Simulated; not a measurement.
# Sm3In, PBE +U: a self-consistent calculation at fixed positions

Program: an electronic-structure code (development build), plane waves with its own PAW datasets. The cell is a known structure type with other elements put in, then strained and with its atoms displaced. It was generated, and needn't be a real material.

## Input

Lengths are in Å, energies in eV and positions fractional. Keys for the starting density, mixing and convergence are left out.

```yaml
crystal:
  lattice:
    - [5.749884, 0.032012, -0.081689]
    - [0.032012, 5.373481, 0.075294]
    - [-0.081689, 0.075294, 5.529823]
  atoms:
    - { symbol: Sm, position: [0.020822, 0.492607, 0.470112], spin: 5.0 }
    - { symbol: Sm, position: [0.427175, 0.974226, 0.485765], spin: 5.0 }
    - { symbol: Sm, position: [0.462938, 0.44699, 0.004744], spin: 5.0 }
    - { symbol: In, position: [0.980888, 0.945785, 0.02307], spin: 0.0 }
kpoints:
  mp_grid: { grid: [3, 4, 3], shift: [0.5, 0.0, 0.0] }
magnetization:
  spin_polarized: true
scf:
  occupations: { method: gaussian, width: 0.0457 }
hamiltonian:
  pseudopotentials: { kind: paw }
  xc: pbe
  hubbard:
    projectors: all-electron-ortho-atomic
    sites: [{ species: Sm, l: f, u_eff: 4.66 }]
basis:
  ecutwfc: 420
```

## Result

- Free energy: -30330.3391 eV per cell, -7582.5848 eV per atom (its zero depends on the PAW datasets)
- Energy extrapolated to zero smearing: -30330.3371 eV per cell
- Valence electrons: 61
- k-points at the start of the run: 19
- Spin: collinear
- Total spin moment of the cell: about 19.4 μB

Electrons near each atom are the smooth valence density's integral over a sphere (radii in Å: Sm 1.40, In 1.40). The spheres may overlap, only waves up to 11 Å⁻¹ are summed, and the values aren't ionic charges. The spin moments are the program's own, from other spheres that don't overlap.

| Atom | Electrons | Spin moment, μB |
|---|---|---|
| Sm 1 | 13.78 | 6.09 |
| Sm 2 | 13.78 | 6.09 |
| Sm 3 | 13.76 | 6.10 |
| In 4 | 11.34 | 0.06 |

Long-wave Fourier components of the smooth valence density, as its integral over the cell times exp(-iG·r), in electrons:

| h k l | d, Å | Re | Im |
|---|---|---|---|
| 1 0 0 | 5.748 | -0.53 | -9.23 |
| 0 0 1 | 5.527 | -1.81 | -5.55 |
| 0 1 0 | 5.372 | -2.02 | 0.92 |
| 1 0 -1 | 4.043 | -1.69 | 7.04 |
| 1 1 0 | 3.949 | -2.17 | 4.58 |
| 1 0 1 | 3.927 | -2.92 | 2.61 |
| 0 1 1 | 3.907 | -1.17 | -1.59 |
| 1 -1 0 | 3.901 | -1.19 | -4.31 |
| 0 1 -1 | 3.799 | -1.94 | -1.75 |
| 1 -1 -1 | 3.249 | 35.5 | -2.72 |
| 1 1 1 | 3.213 | 32.0 | 14.3 |
| 1 1 -1 | 3.212 | 31.3 | 12.0 |
| 1 -1 1 | 3.128 | 33.9 | -0.46 |
| 2 0 0 | 2.874 | 28.0 | 10.1 |

This state isn't known to be the ground state. An open f shell has many self-consistent states, and a run often ends in a higher one.
